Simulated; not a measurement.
# Sc10Ru6, PBE: a self-consistent calculation at fixed positions

Program: an electronic-structure code (development build), plane waves with its own PAW datasets. The cell is a slab in vacuum. It was generated, and needn't be a real material.

## Input

Lengths are in Å, energies in eV and positions fractional. Keys for the starting density, mixing and convergence are left out.

```yaml
crystal:
  lattice:
    - [10.016245, 0.0, 0.0]
    - [-4.879954, -9.688877, 0.0]
    - [0.0, 0.0, 9.896175]
  atoms:
    - { symbol: Sc, position: [0.540364, 0.068924, 0.030171] }
    - { symbol: Sc, position: [0.657775, 0.31235, 0.178927] }
    - { symbol: Ru, position: [0.589692, 0.864179, 0.12081] }
    - { symbol: Ru, position: [0.387277, 0.113875, 0.257996] }
    - { symbol: Ru, position: [0.593802, 0.526667, 0.124387] }
    - { symbol: Ru, position: [0.029808, 0.749936, 0.272179] }
    - { symbol: Ru, position: [0.145353, 0.301919, 0.179965] }
    - { symbol: Ru, position: [0.020498, 0.059361, 0.048813] }
    - { symbol: Sc, position: [0.888225, 0.579429, 0.020633] }
    - { symbol: Sc, position: [0.834554, 0.130043, 0.195614] }
    - { symbol: Sc, position: [0.320853, 0.789041, 0.222967] }
    - { symbol: Sc, position: [0.35125, 0.254517, 0.030781] }
    - { symbol: Sc, position: [0.36857, 0.553409, 0.083135] }
    - { symbol: Sc, position: [0.028853, 0.482745, 0.201444] }
    - { symbol: Sc, position: [0.824737, 0.840496, 0.162885] }
    - { symbol: Sc, position: [0.177675, 0.91649, 0.043968] }
kpoints:
  mp_grid: { grid: [2, 2, 1], shift: [0.0, 0.0, 0.0] }
magnetization:
  spin_polarized: false
scf:
  occupations: { method: gaussian, width: 0.0117 }
  lower_state_search: "off"
hamiltonian:
  pseudopotentials: { kind: paw }
  xc: pbe
basis:
  ecutwfc: 420
```

## Result

- Free energy: -56611.5460 eV per cell, -3538.2216 eV per atom (its zero depends on the PAW datasets)
- Energy extrapolated to zero smearing: -56611.5443 eV per cell
- Valence electrons: 206
- k-points at the start of the run: 4
- Spin: not polarised

Electrons near each atom are the smooth valence density's integral over a sphere (radii in Å: Sc 1.40, Ru 1.40). The spheres may overlap, only waves up to 11 Å⁻¹ are summed, and the values aren't ionic charges.

| Atom | Electrons |
|---|---|
| Sc 1 | 9.55 |
| Sc 2 | 9.56 |
| Ru 3 | 15.05 |
| Ru 4 | 14.80 |
| Ru 5 | 14.96 |
| Ru 6 | 14.86 |
| Ru 7 | 14.94 |
| Ru 8 | 15.00 |
| Sc 9 | 9.41 |
| Sc 10 | 9.45 |
| Sc 11 | 9.47 |
| Sc 12 | 9.45 |
| Sc 13 | 9.57 |
| Sc 14 | 9.48 |
| Sc 15 | 9.62 |
| Sc 16 | 9.50 |

Long-wave Fourier components of the smooth valence density, as its integral over the cell times exp(-iG·r), in electrons:

| h k l | d, Å | Re | Im |
|---|---|---|---|
| 0 0 1 | 9.896 | 107 | -131 |
| 0 1 0 | 9.689 | 15.9 | -1.32 |
| 1 0 0 | 8.946 | 1.43 | -10.3 |
| 1 -1 0 | 8.850 | 9.49 | -15.2 |
| 0 1 1 | 6.923 | 9.51 | -11.0 |
| 0 1 -1 | 6.923 | 6.72 | 1.06 |
| 1 0 1 | 6.636 | -12.6 | -2.08 |
| 1 0 -1 | 6.636 | -0.49 | 3.78 |
| 1 -1 1 | 6.597 | 15.0 | 3.10 |
| 1 -1 -1 | 6.597 | 24.8 | -0.76 |
| 1 1 0 | 5.461 | -11.8 | 3.96 |
| 1 -2 0 | 5.396 | -7.73 | 11.8 |
| 2 -1 0 | 5.008 | 1.77 | -1.29 |
| 0 0 2 | 4.948 | -17.9 | -89.0 |

This state isn't known to be the ground state.
